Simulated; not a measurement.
# PaNa3F8, a composed functional: a self-consistent calculation at fixed positions

Program: an electronic-structure code (development build), plane waves with its own PAW datasets. The cell is a known structure type with other elements put in, at an estimated volume, with no exact symmetry. It was generated, and needn't be a real material.

## Input

Lengths are in Å, energies in eV and positions fractional. Keys for the starting density, mixing and convergence are left out.

```yaml
crystal:
  lattice:
    - [0.03865917, 5.81934724, 0.05197331]
    - [5.56670675, 0.03865917, -0.07414525]
    - [2.87659198, 2.87719653, -5.5649297]
  atoms:
    - { symbol: Pa, position: [0.961352, 0.985899, 0.016593] }
    - { symbol: Na, position: [0.26017, 0.750761, 0.501315] }
    - { symbol: Na, position: [0.785142, 0.284842, 0.485423] }
    - { symbol: Na, position: [0.542903, 0.527841, 0.986053] }
    - { symbol: F, position: [0.310028, 0.323411, 0.780826] }
    - { symbol: F, position: [0.316939, 0.865281, 0.777717] }
    - { symbol: F, position: [0.915768, 0.927724, 0.704358] }
    - { symbol: F, position: [0.845806, 0.3832, 0.787322] }
    - { symbol: F, position: [0.678702, 0.088462, 0.253829] }
    - { symbol: F, position: [0.648979, 0.655309, 0.226079] }
    - { symbol: F, position: [0.150262, 0.583055, 0.235012] }
    - { symbol: F, position: [0.088485, 0.084744, 0.287954] }
kpoints:
  mp_grid: { grid: [4, 4, 3], shift: [0.0, 0.0, 0.0] }
magnetization:
  spin_polarized: false
scf:
  occupations: { method: fermi_dirac }
  lower_state_search: "off"
hamiltonian:
  pseudopotentials: { kind: paw }
  xc: { exchange: { pbe: 0.3, rpw86: 0.7 }, correlation: pbe }
basis:
  ecutwfc: 420
```

## Result

- Free energy: -24716.4848 eV per cell, -2059.7071 eV per atom (its zero depends on the PAW datasets)
- Energy extrapolated to zero smearing: -24716.4848 eV per cell
- Valence electrons: 96
- k-points at the start of the run: 26
- Spin: not polarised

Electrons near each atom are the smooth valence density's integral over a sphere (radii in Å: Pa 1.40, Na 1.40, F 0.96). The spheres may overlap, only waves up to 11 Å⁻¹ are summed, and the values aren't ionic charges.

| Atom | Electrons |
|---|---|
| Pa 1 | 9.60 |
| Na 2 | 8.27 |
| Na 3 | 8.35 |
| Na 4 | 8.33 |
| F 5 | 6.68 |
| F 6 | 6.67 |
| F 7 | 6.67 |
| F 8 | 6.69 |
| F 9 | 6.74 |
| F 10 | 6.74 |
| F 11 | 6.66 |
| F 12 | 6.66 |

Long-wave Fourier components of the smooth valence density, as its integral over the cell times exp(-iG·r), in electrons:

| h k l | d, Å | Re | Im |
|---|---|---|---|
| 0 0 1 | 5.552 | 2.90 | -1.19 |
| 1 0 0 | 5.193 | 9.13 | 2.78 |
| 1 0 1 | 5.115 | 2.79 | 3.04 |
| 0 1 1 | 5.029 | 0.59 | 0.98 |
| 0 1 0 | 4.922 | 3.19 | 1.69 |
| 1 1 1 | 4.050 | 0.43 | 1.71 |
| 1 -1 0 | 3.994 | 1.19 | 4.47 |
| 1 -1 -1 | 3.292 | 14.4 | -0.35 |
| 1 1 2 | 3.282 | 29.8 | -3.18 |
| 1 1 0 | 3.262 | 27.5 | -5.57 |
| 1 -1 1 | 3.194 | 29.6 | -0.98 |
| 1 0 -1 | 3.149 | -11.1 | 2.43 |
| 0 1 2 | 3.121 | 1.85 | -0.37 |
| 1 0 2 | 3.097 | -2.19 | 1.45 |

This state isn't known to be the ground state.
